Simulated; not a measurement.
# NiF11PdZr2, PBEsol: a self-consistent calculation at fixed positions

Program: an electronic-structure code (development build), plane waves with its own PAW datasets. The cell is a known structure type with other elements put in, then strained and with its atoms displaced. It was generated, and needn't be a real material.

## Input

Lengths are in Å, energies in eV and positions fractional. Keys for the starting density, mixing and convergence are left out.

```yaml
crystal:
  lattice:
    - [4.563468, 3.375496, -0.011146]
    - [4.676151, -3.526218, 0.031606]
    - [3.330935, -0.011612, -7.071736]
  atoms:
    - { symbol: Ni, position: [0.002251, 0.993832, 0.99801] }
    - { symbol: F, position: [0.243002, 0.798397, 0.69843] }
    - { symbol: F, position: [0.198692, 0.776765, 0.30883] }
    - { symbol: F, position: [0.75285, 0.195571, 0.315349] }
    - { symbol: F, position: [0.804726, 0.229242, 0.686406] }
    - { symbol: Pd, position: [0.996243, 0.005493, 0.494352] }
    - { symbol: F, position: [0.269582, 0.28058, 0.896518] }
    - { symbol: F, position: [0.727852, 0.717725, 0.103236] }
    - { symbol: F, position: [0.33955, 0.652691, 0.011338] }
    - { symbol: F, position: [0.649631, 0.340668, 0.000261] }
    - { symbol: Zr, position: [0.509495, 0.499421, 0.772201] }
    - { symbol: Zr, position: [0.488337, 0.488587, 0.245757] }
    - { symbol: F, position: [0.257057, 0.256435, 0.340486] }
    - { symbol: F, position: [0.7634, 0.73899, 0.653729] }
    - { symbol: F, position: [0.508541, 0.49861, 0.500055] }
kpoints:
  mp_grid: { grid: [4, 4, 3], shift: [0.5, 0.5, 0.5] }
magnetization:
  spin_polarized: false
scf:
  occupations: { method: gaussian, width: 0.0555 }
  lower_state_search: "off"
hamiltonian:
  pseudopotentials: { kind: paw }
  xc: pbesol
basis:
  ecutwfc: 420
```

## Result

- Free energy: -29782.2323 eV per cell, -1985.4822 eV per atom (its zero depends on the PAW datasets)
- Energy extrapolated to zero smearing: -29782.2053 eV per cell
- Valence electrons: 137
- k-points at the start of the run: 24
- Spin: not polarised

Electrons near each atom are the smooth valence density's integral over a sphere (radii in Å: Ni 1.38, F 0.96, Pd 1.40, Zr 1.40). The spheres may overlap, only waves up to 11 Å⁻¹ are summed, and the values aren't ionic charges.

| Atom | Electrons |
|---|---|
| Ni 1 | 16.71 |
| F 2 | 6.70 |
| F 3 | 6.71 |
| F 4 | 6.73 |
| F 5 | 6.71 |
| Pd 6 | 17.05 |
| F 7 | 6.72 |
| F 8 | 6.71 |
| F 9 | 6.75 |
| F 10 | 6.76 |
| Zr 11 | 10.54 |
| Zr 12 | 10.62 |
| F 13 | 6.74 |
| F 14 | 6.71 |
| F 15 | 6.76 |

Long-wave Fourier components of the smooth valence density, as its integral over the cell times exp(-iG·r), in electrons:

| h k l | d, Å | Re | Im |
|---|---|---|---|
| 0 0 1 | 7.079 | 2.22 | -0.93 |
| 0 1 0 | 5.415 | 2.52 | -0.70 |
| 1 0 0 | 5.233 | 2.99 | 0.06 |
| 0 1 1 | 4.986 | -7.99 | 0.98 |
| 1 0 1 | 4.901 | -8.19 | -0.95 |
| 1 1 1 | 4.542 | 2.17 | 0.35 |
| 1 1 0 | 4.182 | 63.0 | 1.78 |
| 0 1 -1 | 3.838 | -1.37 | 1.80 |
| 1 0 -1 | 3.745 | -0.07 | -2.80 |
| 1 1 2 | 3.542 | 8.78 | 2.34 |
| 0 0 2 | 3.539 | 12.9 | 2.24 |
| 1 -1 0 | 3.449 | 43.6 | -1.76 |
| 0 1 2 | 3.405 | 44.7 | 0.86 |
| 1 0 2 | 3.397 | 44.6 | 1.07 |

This state isn't known to be the ground state.
